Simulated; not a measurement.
# Y2Ge2O7, r2SCAN: a self-consistent calculation at fixed positions

Program: an electronic-structure code (development build), plane waves with its own PAW datasets. The cell is a known structure type with other elements put in, at an estimated volume, with no exact symmetry. It was generated, and needn't be a real material.

## Input

Lengths are in Å, energies in eV and positions fractional. Keys for the starting density, mixing and convergence are left out.

```yaml
crystal:
  lattice:
    - [3.60861871, 4.60784799, 0.12705793]
    - [3.51928388, -4.53936058, -0.0237366]
    - [0.92559367, -0.06816384, -4.38319814]
  atoms:
    - { symbol: "Y", position: [0.291143, 0.697925, 0.968554] }
    - { symbol: "Y", position: [0.702187, 0.296506, 0.012945] }
    - { symbol: Ge, position: [0.225462, 0.232766, 0.599363] }
    - { symbol: Ge, position: [0.789383, 0.782135, 0.421386] }
    - { symbol: O, position: [0.999929, 0.98546, 0.517176] }
    - { symbol: O, position: [0.361822, 0.390846, 0.296615] }
    - { symbol: O, position: [0.621621, 0.626031, 0.718652] }
    - { symbol: O, position: [0.371856, 0.094453, 0.770178] }
    - { symbol: O, position: [0.919246, 0.621865, 0.198591] }
    - { symbol: O, position: [0.610705, 0.896477, 0.215279] }
    - { symbol: O, position: [0.075925, 0.38723, 0.78962] }
kpoints:
  mp_grid: { grid: [3, 4, 4], shift: [0.0, 0.0, 0.5] }
magnetization:
  spin_polarized: false
scf:
  occupations: { method: cold, width: 0.1943 }
  lower_state_search: "off"
hamiltonian:
  pseudopotentials: { kind: paw }
  xc: r2scan
basis:
  ecutwfc: 500
```

## Result

- Free energy: -20314.1838 eV per cell, -1846.7440 eV per atom (its zero depends on the PAW datasets)
- Energy extrapolated to zero smearing: -20314.1838 eV per cell
- Valence electrons: 92
- k-points at the start of the run: 24
- Spin: not polarised

Electrons near each atom are the smooth valence density's integral over a sphere (radii in Å: Y 1.40, Ge 1.40, O 0.95). The spheres may overlap, only waves up to 11 Å⁻¹ are summed, and the values aren't ionic charges.

| Atom | Electrons |
|---|---|
| Y 1 | 8.94 |
| Y 2 | 8.83 |
| Ge 3 | 17.26 |
| Ge 4 | 16.75 |
| O 5 | 6.00 |
| O 6 | 6.02 |
| O 7 | 5.99 |
| O 8 | 6.11 |
| O 9 | 5.88 |
| O 10 | 5.92 |
| O 11 | 5.94 |

Long-wave Fourier components of the smooth valence density, as its integral over the cell times exp(-iG·r), in electrons:

| h k l | d, Å | Re | Im |
|---|---|---|---|
| 1 0 0 | 5.625 | -0.24 | -1.04 |
| 0 1 0 | 5.487 | -3.30 | 1.28 |
| 1 -1 0 | 4.571 | 20.8 | 0.41 |
| 0 0 1 | 4.394 | -7.51 | 2.93 |
| 0 1 1 | 3.759 | 4.41 | -0.16 |
| 1 0 1 | 3.713 | 7.61 | 0.52 |
| 1 1 0 | 3.497 | -21.6 | 2.02 |
| 1 0 -1 | 3.257 | -24.2 | 0.24 |
| 1 -1 -1 | 3.223 | -34.2 | -0.91 |
| 0 1 -1 | 3.174 | -23.6 | -0.54 |
| 1 -1 1 | 3.116 | -33.4 | 1.20 |
| 1 1 1 | 3.037 | 32.4 | -2.36 |
| 2 -1 0 | 2.820 | 7.53 | -1.54 |
| 2 0 0 | 2.812 | -15.6 | 1.41 |

This state isn't known to be the ground state.
